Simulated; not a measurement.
# Ir2Ce2Si2, r2SCAN: a self-consistent calculation at fixed positions

Program: an electronic-structure code (development build), plane waves with its own PAW datasets. The cell is a known structure type with other elements put in, then strained and with its atoms displaced. It was generated, and needn't be a real material.

## Input

Lengths are in Å, energies in eV and positions fractional. Keys for the starting density, mixing and convergence are left out.

```yaml
crystal:
  lattice:
    - [4.155515, 0.034331, 0.01923]
    - [0.034331, 4.018108, 0.047201]
    - [0.031587, 0.077533, 6.703817]
  atoms:
    - { symbol: Ir, position: [0.76117, 0.294909, 0.011855] }
    - { symbol: Ir, position: [0.321592, 0.748052, 0.020053] }
    - { symbol: Ce, position: [0.27691, 0.260937, 0.667044] }
    - { symbol: Ce, position: [0.753361, 0.767708, 0.30886] }
    - { symbol: Si, position: [0.314562, 0.303078, 0.195151] }
    - { symbol: Si, position: [0.761652, 0.764029, 0.807949] }
kpoints:
  mp_grid: { grid: [4, 5, 3], shift: [0.5, 0.5, 0.5] }
magnetization:
  spin_polarized: false
scf:
  occupations: { method: cold, width: 0.0602 }
  lower_state_search: standard
hamiltonian:
  pseudopotentials: { kind: paw }
  xc: r2scan
basis:
  ecutwfc: 500
```

## Result

- Free energy: -38357.8938 eV per cell, -6392.9823 eV per atom (its zero depends on the PAW datasets)
- Energy extrapolated to zero smearing: -38357.8906 eV per cell
- Valence electrons: 66
- k-points at the start of the run: 30
- Spin: not polarised

Electrons near each atom are the smooth valence density's integral over a sphere (radii in Å: Ir 1.40, Ce 1.40, Si 1.40). The spheres may overlap, only waves up to 11 Å⁻¹ are summed, and the values aren't ionic charges.

| Atom | Electrons |
|---|---|
| Ir 1 | 16.57 |
| Ir 2 | 16.65 |
| Ce 3 | 9.39 |
| Ce 4 | 9.62 |
| Si 5 | 4.56 |
| Si 6 | 3.98 |

Long-wave Fourier components of the smooth valence density, as its integral over the cell times exp(-iG·r), in electrons:

| h k l | d, Å | Re | Im |
|---|---|---|---|
| 0 0 1 | 6.702 | 24.1 | -3.71 |
| 1 0 0 | 4.155 | -6.45 | 1.54 |
| 0 1 0 | 4.017 | -3.88 | 0.62 |
| 1 0 1 | 3.546 | 3.14 | 2.39 |
| 1 0 -1 | 3.517 | -10.9 | 1.64 |
| 0 1 1 | 3.481 | 4.46 | 1.20 |
| 0 1 -1 | 3.411 | -11.3 | 1.23 |
| 0 0 2 | 3.351 | 12.3 | -5.44 |
| 1 1 0 | 2.912 | 7.83 | -5.01 |
| 1 -1 0 | 2.864 | -7.67 | 2.18 |
| 1 1 1 | 2.694 | 18.4 | -8.74 |
| 1 1 -1 | 2.649 | 19.2 | -5.60 |
| 1 -1 -1 | 2.644 | -19.7 | 0.76 |
| 1 -1 1 | 2.624 | -17.7 | 3.42 |

This state isn't known to be the ground state.
